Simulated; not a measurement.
# Pb2SrCl4, PBE: a self-consistent calculation at fixed positions

Program: an electronic-structure code (development build), plane waves with its own PAW datasets. The cell is a known structure type with other elements put in, at an estimated volume. It was generated, and needn't be a real material.

## Input

Lengths are in Å, energies in eV and positions fractional. Keys for the starting density, mixing and convergence are left out.

```yaml
crystal:
  lattice:
    - [0.0, 5.14703, 0.0]
    - [5.14703, 0.0, 0.0]
    - [2.573515, 2.573515, -8.258733]
  atoms:
    - { symbol: Pb, position: [0.357, 0.357, 0.286] }
    - { symbol: Pb, position: [0.643, 0.643, 0.714] }
    - { symbol: Sr, position: [0.0, 0.0, 0.0] }
    - { symbol: Cl, position: [0.149, 0.149, 0.702] }
    - { symbol: Cl, position: [0.851, 0.851, 0.298] }
    - { symbol: Cl, position: [0.5, 0.0, 0.0] }
    - { symbol: Cl, position: [0.0, 0.5, 0.0] }
kpoints:
  mp_grid: { grid: [4, 4, 2], shift: [0.0, 0.0, 0.0] }
magnetization:
  spin_polarized: false
scf:
  occupations: { method: cold, width: 0.1163 }
  lower_state_search: "off"
hamiltonian:
  pseudopotentials: { kind: paw }
  xc: pbe
basis:
  ecutwfc: 420
```

## Result

- Free energy: -31680.5935 eV per cell, -4525.7991 eV per atom (its zero depends on the PAW datasets)
- Energy extrapolated to zero smearing: -31680.5874 eV per cell
- Valence electrons: 66
- k-points at the start of the run: 14
- Spin: not polarised

Electrons near each atom are the smooth valence density's integral over a sphere (radii in Å: Pb 1.40, Sr 1.40, Cl 1.28). The spheres may overlap, only waves up to 11 Å⁻¹ are summed, and the values aren't ionic charges.

| Atom | Electrons |
|---|---|
| Pb 1 | 11.72 |
| Pb 2 | 11.72 |
| Sr 3 | 8.49 |
| Cl 4 | 6.23 |
| Cl 5 | 6.23 |
| Cl 6 | 6.30 |
| Cl 7 | 6.30 |

Long-wave Fourier components of the smooth valence density, as its integral over the cell times exp(-iG·r), in electrons:

| h k l | d, Å | Re | Im |
|---|---|---|---|
| 0 0 1 | 8.259 | 12.2 | 0.00 |
| 0 1 0 | 4.914 | 0.55 | 0.00 |
| 0 1 1 | 4.914 | 0.55 | 0.00 |
| 1 0 0 | 4.914 | 0.55 | 0.00 |
| 1 0 1 | 4.914 | 0.55 | 0.00 |
| 0 0 2 | 4.129 | -9.16 | 0.00 |
| 0 1 2 | 3.760 | 13.4 | 0.00 |
| 0 1 -1 | 3.760 | 13.4 | 0.00 |
| 1 0 2 | 3.760 | 13.4 | 0.00 |
| 1 0 -1 | 3.760 | 13.4 | 0.00 |
| 1 1 1 | 3.639 | 23.3 | 0.00 |
| 1 -1 0 | 3.639 | 23.3 | 0.00 |
| 1 1 0 | 3.330 | -8.87 | 0.00 |
| 1 1 2 | 3.330 | -8.86 | 0.00 |

This state isn't known to be the ground state.
